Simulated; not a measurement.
# ClBi2O4Yb, PBE: a self-consistent calculation at fixed positions

Program: an electronic-structure code (development build), plane waves with its own PAW datasets. The cell is a slab in vacuum. It was generated, and needn't be a real material.

## Input

Lengths are in Å, energies in eV and positions fractional. Keys for the starting density, mixing and convergence are left out.

```yaml
crystal:
  lattice:
    - [9.000764, 0.0, 0.0]
    - [0.042614, 3.887645, 0.0]
    - [0.0, 0.0, 15.379283]
  atoms:
    - { symbol: Cl, position: [0.48805, 0.006476, 0.051135] }
    - { symbol: Bi, position: [0.721754, 0.47868, 0.190699] }
    - { symbol: Bi, position: [0.271219, 0.517196, 0.184868] }
    - { symbol: O, position: [0.811459, 0.491419, 0.06147] }
    - { symbol: O, position: [0.845863, 0.949331, 0.184929] }
    - { symbol: O, position: [0.161665, 0.499425, 0.06944] }
    - { symbol: O, position: [0.145994, 0.985152, 0.195961] }
    - { symbol: Yb, position: [0.99862, 0.060696, 0.048855] }
kpoints:
  mp_grid: { grid: [2, 5, 1], shift: [0.0, 0.0, 0.0] }
magnetization:
  spin_polarized: false
scf:
  occupations: { method: fermi_dirac }
  lower_state_search: "off"
hamiltonian:
  pseudopotentials: { kind: paw }
  xc: pbe
basis:
  ecutwfc: 420
```

## Result

- Free energy: -41937.0176 eV per cell, -5242.1272 eV per atom (its zero depends on the PAW datasets)
- Energy extrapolated to zero smearing: -41936.8647 eV per cell
- Valence electrons: 85
- k-points at the start of the run: 6
- Spin: not polarised

Electrons near each atom are the smooth valence density's integral over a sphere (radii in Å: Cl 1.28, Bi 1.40, O 0.95, Yb 1.40). The spheres may overlap, only waves up to 11 Å⁻¹ are summed, and the values aren't ionic charges.

| Atom | Electrons |
|---|---|
| Cl 1 | 6.06 |
| Bi 2 | 12.70 |
| Bi 3 | 12.79 |
| O 4 | 5.53 |
| O 5 | 5.56 |
| O 6 | 5.64 |
| O 7 | 5.56 |
| Yb 8 | 21.84 |

Long-wave Fourier components of the smooth valence density, as its integral over the cell times exp(-iG·r), in electrons:

| h k l | d, Å | Re | Im |
|---|---|---|---|
| 0 0 1 | 15.379 | 55.4 | -52.0 |
| 1 0 0 | 9.000 | 23.9 | 0.22 |
| 1 0 1 | 7.768 | 20.5 | -9.48 |
| 1 0 -1 | 7.768 | 20.6 | 9.79 |
| 0 0 2 | 7.690 | 4.02 | -51.8 |
| 1 0 2 | 5.846 | 13.2 | -14.1 |
| 1 0 -2 | 5.846 | 13.7 | 14.6 |
| 0 0 3 | 5.126 | -11.8 | -17.8 |
| 2 0 0 | 4.500 | -5.34 | -1.03 |
| 1 0 3 | 4.455 | 7.48 | -13.9 |
| 1 0 -3 | 4.455 | 8.11 | 15.3 |
| 2 0 1 | 4.319 | 7.12 | 16.6 |
| 2 0 -1 | 4.319 | 9.95 | -16.2 |
| 0 1 0 | 3.888 | 2.28 | -5.56 |

This state isn't known to be the ground state.
